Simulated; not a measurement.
# Rh4Te7Er3, r2SCAN: a self-consistent calculation at fixed positions

Program: an electronic-structure code (development build), plane waves with its own PAW datasets. The cell is a stack of two films. It was generated, and needn't be a real material.

## Input

Lengths are in Å, energies in eV and positions fractional. Keys for the starting density, mixing and convergence are left out.

```yaml
crystal:
  lattice:
    - [4.035518, 0.069752, 0.091954]
    - [0.09879, 6.040868, -0.180072]
    - [0.310414, -0.429198, 13.862068]
  atoms:
    - { symbol: Rh, position: [0.238424, 0.822049, 0.031304] }
    - { symbol: Rh, position: [0.835266, 0.803932, 0.261711] }
    - { symbol: Rh, position: [0.311982, 0.269699, 0.027966] }
    - { symbol: Rh, position: [0.886827, 0.255026, 0.259759] }
    - { symbol: Te, position: [0.834223, 0.061361, 0.11853] }
    - { symbol: Te, position: [0.290748, 0.064497, 0.345023] }
    - { symbol: Te, position: [0.319112, 0.558987, 0.181933] }
    - { symbol: Te, position: [0.848811, 0.523029, 0.440748] }
    - { symbol: Er, position: [0.378182, 0.483343, 0.560835] }
    - { symbol: Er, position: [0.744212, 0.951544, 0.698007] }
    - { symbol: Er, position: [0.318082, 0.497441, 0.868425] }
    - { symbol: Te, position: [0.376378, 0.033132, 0.534694] }
    - { symbol: Te, position: [0.891008, 0.513174, 0.719983] }
    - { symbol: Te, position: [0.3844, 0.993899, 0.885772] }
kpoints:
  mp_grid: { grid: [5, 3, 2], shift: [0.0, 0.0, 0.5] }
magnetization:
  spin_polarized: false
scf:
  occupations: { method: fermi_dirac }
  lower_state_search: standard
hamiltonian:
  pseudopotentials: { kind: paw }
  xc: r2scan
basis:
  ecutwfc: 500
```

## Result

- Free energy: -110919.7288 eV per cell, -7922.8378 eV per atom (its zero depends on the PAW datasets)
- Energy extrapolated to zero smearing: -110919.1043 eV per cell
- Valence electrons: 246
- k-points at the start of the run: 15
- Spin: not polarised

Electrons near each atom are the smooth valence density's integral over a sphere (radii in Å: Rh 1.40, Te 1.40, Er 1.40). The spheres may overlap, only waves up to 11 Å⁻¹ are summed, and the values aren't ionic charges.

| Atom | Electrons |
|---|---|
| Rh 1 | 16.57 |
| Rh 2 | 16.34 |
| Rh 3 | 16.43 |
| Rh 4 | 16.73 |
| Te 5 | 14.56 |
| Te 6 | 14.28 |
| Te 7 | 14.19 |
| Te 8 | 14.39 |
| Er 9 | 20.36 |
| Er 10 | 20.08 |
| Er 11 | 20.13 |
| Te 12 | 14.37 |
| Te 13 | 14.46 |
| Te 14 | 14.46 |

Long-wave Fourier components of the smooth valence density, as its integral over the cell times exp(-iG·r), in electrons:

| h k l | d, Å | Re | Im |
|---|---|---|---|
| 0 0 1 | 13.832 | 6.41 | -9.51 |
| 0 0 2 | 6.916 | -6.05 | -12.3 |
| 0 1 0 | 6.029 | 1.35 | -3.51 |
| 0 1 -1 | 5.657 | 21.1 | 13.8 |
| 0 1 1 | 5.406 | 3.63 | -12.3 |
| 0 1 -2 | 4.691 | -8.53 | -4.00 |
| 0 0 3 | 4.611 | -0.64 | 17.1 |
| 0 1 2 | 4.412 | -2.81 | -15.2 |
| 1 0 0 | 4.031 | -10.5 | -26.3 |
| 1 0 1 | 3.919 | 4.99 | -53.5 |
| 1 0 -1 | 3.822 | -6.23 | -5.24 |
| 0 1 -3 | 3.777 | 31.1 | 9.88 |
| 0 1 3 | 3.558 | 36.8 | -10.2 |
| 1 0 2 | 3.555 | -15.4 | -59.2 |

This state isn't known to be the ground state.
